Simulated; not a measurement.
# InNHo3, PBE0: a self-consistent calculation at fixed positions

Program: an electronic-structure code (development build), plane waves with its own PAW datasets. The cell is a known structure type with other elements put in, at an estimated volume. It was generated, and needn't be a real material.

## Input

Lengths are in Å, energies in eV and positions fractional. Keys for the starting density, mixing and convergence are left out.

```yaml
crystal:
  lattice:
    - [4.653966, 0.0, 0.0]
    - [0.0, 4.653966, 0.0]
    - [0.0, 0.0, 4.653966]
  atoms:
    - { symbol: In, position: [0.0, 0.0, 0.0] }
    - { symbol: "N", position: [0.5, 0.5, 0.5] }
    - { symbol: Ho, position: [0.5, 0.5, 0.0] }
    - { symbol: Ho, position: [0.0, 0.5, 0.5] }
    - { symbol: Ho, position: [0.5, 0.0, 0.5] }
kpoints:
  mp_grid: { grid: [2, 2, 2], shift: [0, 0, 0] }
magnetization:
  spin_polarized: false
scf:
  occupations: { method: gaussian, width: 0.0185 }
hamiltonian:
  pseudopotentials: { kind: paw }
  xc: pbe0
basis:
  ecutwfc: 420
```

## Result

The hybrid ran on the mesh above. Its free energy and density were then corrected to a 4×4×4 mesh, by adding the change that a PBE run showed between the two meshes.

- Free energy: -39928.1677 eV per cell, -7985.6335 eV per atom (its zero depends on the PAW datasets)
- Valence electrons: 81
- Spin: not polarised

Electrons near each atom are the smooth valence density's integral over a sphere (radii in Å: In 1.40, N 1.02, Ho 1.40). The spheres may overlap, only waves up to 11 Å⁻¹ are summed, and the values aren't ionic charges.

| Atom | Electrons |
|---|---|
| In 1 | 11.66 |
| N 2 | 5.01 |
| Ho 3 | 18.97 |
| Ho 4 | 18.97 |
| Ho 5 | 18.97 |

Long-wave Fourier components of the smooth valence density, as its integral over the cell times exp(-iG·r), in electrons:

| h k l | d, Å | Re | Im |
|---|---|---|---|
| 0 0 1 | 4.654 | -11.1 | 0.00 |
| 0 1 0 | 4.654 | -11.1 | 0.00 |
| 1 0 0 | 4.654 | -11.1 | 0.00 |
| 0 1 1 | 3.291 | -2.25 | 0.00 |
| 0 1 -1 | 3.291 | -2.24 | 0.00 |
| 1 0 1 | 3.291 | -2.23 | 0.00 |
| 1 0 -1 | 3.291 | -2.22 | 0.00 |
| 1 1 0 | 3.291 | -2.25 | 0.00 |
| 1 -1 0 | 3.291 | -2.24 | 0.00 |
| 1 1 1 | 2.687 | 40.8 | 0.00 |
| 1 1 -1 | 2.687 | 40.8 | 0.00 |
| 1 -1 1 | 2.687 | 40.7 | 0.00 |
| 1 -1 -1 | 2.687 | 40.8 | 0.00 |
| 0 0 2 | 2.327 | 41.1 | 0.00 |

A later search on this cell and these settings reached a lower state, so the state above isn't the ground state.
